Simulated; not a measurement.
# Bi2Li6, PBE: a self-consistent calculation at fixed positions

Program: an electronic-structure code (development build), plane waves with its own PAW datasets. The cell is a known structure type with other elements put in, at an estimated volume. It was generated, and needn't be a real material.

## Input

Lengths are in Å, energies in eV and positions fractional. Keys for the starting density, mixing and convergence are left out.

```yaml
crystal:
  lattice:
    - [2.317142, 4.013404, 0.0]
    - [-2.317142, 4.013404, 0.0]
    - [0.0, 0.0, 8.25023]
  atoms:
    - { symbol: Bi, position: [0.3333, 0.3334, 0.25] }
    - { symbol: Bi, position: [0.6666, 0.6667, 0.75] }
    - { symbol: Li, position: [0.0, 0.0, 0.25] }
    - { symbol: Li, position: [0.0, 0.0, 0.75] }
    - { symbol: Li, position: [0.3333, 0.3334, 0.597] }
    - { symbol: Li, position: [0.6666, 0.6667, 0.097] }
    - { symbol: Li, position: [0.3333, 0.3334, 0.903] }
    - { symbol: Li, position: [0.6667, 0.6667, 0.403] }
kpoints:
  mp_grid: { grid: [5, 5, 2], shift: [0.0, 0.0, 0.0] }
magnetization:
  spin_polarized: false
scf:
  occupations: { method: fermi_dirac }
  lower_state_search: "off"
hamiltonian:
  pseudopotentials: { kind: paw }
  xc: pbe
basis:
  ecutwfc: 420
```

## Result

- Free energy: -26025.3113 eV per cell, -3253.1639 eV per atom (its zero depends on the PAW datasets)
- Energy extrapolated to zero smearing: -26025.3096 eV per cell
- Valence electrons: 48
- k-points at the start of the run: 26
- Spin: not polarised

Electrons near each atom are the smooth valence density's integral over a sphere (radii in Å: Bi 1.40, Li 1.40). The spheres may overlap, only waves up to 11 Å⁻¹ are summed, and the values aren't ionic charges.

| Atom | Electrons |
|---|---|
| Bi 1 | 13.08 |
| Bi 2 | 13.08 |
| Li 3 | 2.82 |
| Li 4 | 2.82 |
| Li 5 | 2.67 |
| Li 6 | 2.67 |
| Li 7 | 2.67 |
| Li 8 | 2.67 |

Long-wave Fourier components of the smooth valence density, as the integral over the cell of the density times exp(-iG·r), in electrons:

| h k l | d, Å | Re | Im |
|---|---|---|---|
| 0 0 2 | 4.125 | -22.5 | 0.00 |
| 0 1 0 | 4.013 | -10.4 | 0.00 |
| 1 0 0 | 4.013 | -10.4 | 0.00 |
| 1 1 0 | 4.013 | -10.4 | 0.00 |
| 0 1 1 | 3.609 | -12.4 | 0.00 |
| 0 1 -1 | 3.609 | 12.4 | 0.00 |
| 1 0 1 | 3.609 | -12.4 | -0.01 |
| 1 0 -1 | 3.609 | 12.4 | 0.00 |
| 1 1 1 | 3.609 | 12.4 | 0.00 |
| 1 1 -1 | 3.609 | -12.4 | 0.00 |
| 0 1 2 | 2.877 | 2.65 | 0.00 |
| 0 1 -2 | 2.877 | 2.65 | 0.00 |
| 1 0 2 | 2.877 | 2.65 | 0.00 |
| 1 0 -2 | 2.877 | 2.66 | 0.00 |

This state isn't known to be the ground state.
